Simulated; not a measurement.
# NSnCa3, r2SCAN with spin-orbit coupling: a self-consistent calculation at fixed positions

Program: an electronic-structure code (development build), plane waves with its own PAW datasets. The cell is strained, with displaced atoms. It was generated, and needn't be a real material.

## Input

Lengths are in Å, energies in eV and positions fractional. Keys for the starting density, mixing and convergence are left out.

```yaml
crystal:
  lattice:
    - [4.989111, -0.004501, 0.110828]
    - [-0.004501, 5.049006, 0.004692]
    - [0.110828, 0.004692, 4.927933]
  atoms:
    - { symbol: "N", position: [0.986732, 0.998948, 0.976169] }
    - { symbol: Sn, position: [0.490727, 0.497535, 0.486015] }
    - { symbol: Ca, position: [0.991832, 0.4949, 0.508815] }
    - { symbol: Ca, position: [0.495619, 0.012608, 0.482311] }
    - { symbol: Ca, position: [0.491161, 0.50283, 0.994074] }
kpoints:
  mp_grid: { grid: [4, 4, 4], shift: [0.0, 0.5, 0.5] }
magnetization:
  noncollinear: true
  spin_orbit: true
scf:
  occupations: { method: fermi_dirac }
hamiltonian:
  pseudopotentials: { kind: paw_fr }
  xc: r2scan
basis:
  ecutwfc: 500
```

## Result

- Free energy: -11868.5573 eV per cell, -2373.7115 eV per atom (its zero depends on the PAW datasets)
- Energy extrapolated to zero smearing: -11868.4992 eV per cell
- Valence electrons: 49
- k-points at the start of the run: 32
- Spin: spinor wavefunctions, with every site's spin moment under 0.01 μB

Electrons near each atom are the smooth valence density's integral over a sphere (radii in Å: N 1.02, Sn 1.40, Ca 1.40). The spheres may overlap, only waves up to 11 Å⁻¹ are summed, and the values aren't ionic charges.

| Atom | Electrons |
|---|---|
| N 1 | 4.27 |
| Sn 2 | 13.24 |
| Ca 3 | 8.76 |
| Ca 4 | 8.73 |
| Ca 5 | 8.81 |

Long-wave Fourier components of the smooth valence density, as the integral over the cell of the density times exp(-iG·r), in electrons:

| h k l | d, Å | Re | Im |
|---|---|---|---|
| 0 1 0 | 5.049 | -14.7 | -0.88 |
| 1 0 0 | 4.985 | -14.6 | -0.53 |
| 0 0 1 | 4.924 | -14.5 | -0.47 |
| 1 0 1 | 3.584 | 6.98 | 2.63 |
| 1 -1 0 | 3.551 | 7.19 | 0.37 |
| 1 1 0 | 3.544 | 7.16 | 1.10 |
| 0 1 1 | 3.529 | 7.05 | 1.13 |
| 0 1 -1 | 3.522 | 7.17 | 0.84 |
| 1 0 -1 | 3.428 | 6.97 | -1.81 |
| 1 1 1 | 2.923 | 11.8 | 0.38 |
| 1 -1 1 | 2.923 | 11.6 | 1.29 |
| 1 -1 -1 | 2.839 | 11.5 | 0.70 |
| 1 1 -1 | 2.832 | 11.4 | -0.21 |
| 0 2 0 | 2.525 | 23.8 | -0.31 |

A later search on this cell and these settings reached a state 2.9 meV per atom lower, so the state above isn't the ground state.
